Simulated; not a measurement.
# HO2Rb, PBE: a self-consistent calculation at fixed positions

Program: an electronic-structure code (development build), plane waves with its own PAW datasets. The cell is a known structure type with other elements put in, then strained and with its atoms displaced. It was generated, and needn't be a real material.

## Input

Lengths are in Å, energies in eV and positions fractional. Keys for the starting density, mixing and convergence are left out.

```yaml
crystal:
  lattice:
    - [3.184264, 0.036439, 0.002684]
    - [-1.560574, 2.713973, -0.002736]
    - [-1.576675, 0.88955, 5.95459]
  atoms:
    - { symbol: H, position: [0.46532, 0.464488, 0.501709] }
    - { symbol: O, position: [0.248486, 0.786978, 0.635928] }
    - { symbol: O, position: [0.771472, 0.196696, 0.334826] }
    - { symbol: Rb, position: [0.019413, 0.02324, 0.001136] }
kpoints:
  mp_grid: { grid: [7, 7, 3], shift: [0.5, 0.0, 0.0] }
magnetization:
  spin_polarized: false
scf:
  occupations: { method: fermi_dirac }
  lower_state_search: "off"
hamiltonian:
  pseudopotentials: { kind: paw }
  xc: pbe
basis:
  ecutwfc: 420
```

## Result

- Free energy: -4410.1661 eV per cell, -1102.5415 eV per atom (its zero depends on the PAW datasets)
- Energy extrapolated to zero smearing: -4410.0469 eV per cell
- Valence electrons: 22
- k-points at the start of the run: 74
- Spin: not polarised

Electrons near each atom are the smooth valence density's integral over a sphere (radii in Å: H 0.66, O 0.95, Rb 1.40). The spheres may overlap, only waves up to 11 Å⁻¹ are summed, and the values aren't ionic charges.

| Atom | Electrons |
|---|---|
| H 1 | 0.31 |
| O 2 | 5.27 |
| O 3 | 5.29 |
| Rb 4 | 7.57 |

Long-wave Fourier components of the smooth valence density, as its integral over the cell times exp(-iG·r), in electrons:

| h k l | d, Å | Re | Im |
|---|---|---|---|
| 0 0 1 | 5.956 | -0.33 | -0.65 |
| 0 0 2 | 2.978 | 1.73 | -0.57 |
| 1 0 0 | 2.746 | 3.86 | -0.56 |
| 0 1 0 | 2.701 | 5.43 | -0.50 |
| 1 -1 -1 | 2.692 | 5.27 | -0.35 |
| 1 0 -1 | 2.652 | -2.91 | 0.74 |
| 0 1 1 | 2.611 | -3.60 | -1.48 |
| 1 -1 0 | 2.607 | -3.55 | 0.92 |
| 1 0 1 | 2.360 | 8.57 | -0.13 |
| 0 1 -1 | 2.332 | 7.36 | -0.48 |
| 1 -1 -2 | 2.323 | 7.25 | -1.18 |
| 1 0 -2 | 2.193 | 7.95 | -1.82 |
| 0 1 2 | 2.169 | 7.11 | 0.82 |
| 1 -1 1 | 2.168 | 7.33 | -0.06 |

This state isn't known to be the ground state.
